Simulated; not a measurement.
# Ca2Ru2Sn2, HSE06: a self-consistent calculation at fixed positions

Program: an electronic-structure code (development build), plane waves with its own PAW datasets. The cell is a known structure type with other elements put in, at an estimated volume. It was generated, and needn't be a real material.

## Input

Lengths are in Å, energies in eV and positions fractional. Keys for the starting density, mixing and convergence are left out.

```yaml
crystal:
  lattice:
    - [4.642555, 0.0, 0.0]
    - [-2.321278, 4.020573, 0.0]
    - [0.0, 0.0, 7.607607]
  atoms:
    - { symbol: Ca, position: [0.0, 0.0, 0.247] }
    - { symbol: Ca, position: [0.0, 0.0, 0.747] }
    - { symbol: Ru, position: [0.3333, 0.6667, 0.0518], spin: 2.0 }
    - { symbol: Ru, position: [0.6666, 0.3333, 0.5518], spin: -2.0 }
    - { symbol: Sn, position: [0.3333, 0.6667, 0.467] }
    - { symbol: Sn, position: [0.6666, 0.3333, 0.967] }
kpoints:
  mp_grid: { grid: [5, 5, 3], shift: [0, 0, 0] }
magnetization:
  spin_polarized: true
scf:
  occupations: { method: cold, width: 0.0439 }
hamiltonian:
  pseudopotentials: { kind: paw }
  xc: hse06
basis:
  ecutwfc: 420
```

## Result

- Free energy: -27453.2071 eV per cell, -4575.5345 eV per atom (its zero depends on the PAW datasets)
- Energy extrapolated to zero smearing: -27453.2069 eV per cell
- Valence electrons: 80
- k-points at the start of the run: 38
- Spin: collinear
- Total spin moment of the cell: about 1.1 μB

Electrons near each atom are the smooth valence density's integral over a sphere (radii in Å: Ca 1.40, Ru 1.40, Sn 1.40). The spheres may overlap, only waves up to 11 Å⁻¹ are summed, and the values aren't ionic charges. The spin moments are the program's own, from other spheres that don't overlap.

| Atom | Electrons | Spin moment, μB |
|---|---|---|
| Ca 1 | 8.45 | -0.01 |
| Ca 2 | 8.45 | -0.01 |
| Ru 3 | 15.02 | 0.66 |
| Ru 4 | 15.02 | 0.66 |
| Sn 5 | 12.33 | -0.06 |
| Sn 6 | 12.33 | -0.06 |

Long-wave Fourier components of the smooth valence density, as its integral over the cell times exp(-iG·r), in electrons:

| h k l | d, Å | Re | Im |
|---|---|---|---|
| 0 1 0 | 4.021 | -8.31 | 0.00 |
| 1 -1 0 | 4.021 | -8.33 | -0.01 |
| 1 0 0 | 4.021 | -8.33 | -0.01 |
| 0 0 2 | 3.804 | 23.0 | -6.83 |
| 0 1 1 | 3.555 | 9.51 | 2.46 |
| 0 1 -1 | 3.555 | -9.51 | 2.46 |
| 1 -1 1 | 3.555 | 9.51 | 2.47 |
| 1 -1 -1 | 3.555 | -9.51 | 2.46 |
| 1 0 1 | 3.555 | -9.51 | -2.47 |
| 1 0 -1 | 3.555 | 9.51 | -2.46 |
| 0 1 2 | 2.763 | -24.4 | 1.99 |
| 0 1 -2 | 2.763 | -24.4 | -1.99 |
| 1 -1 2 | 2.763 | -24.4 | 1.99 |
| 1 -1 -2 | 2.763 | -24.4 | -2.00 |

This state isn't known to be the ground state.
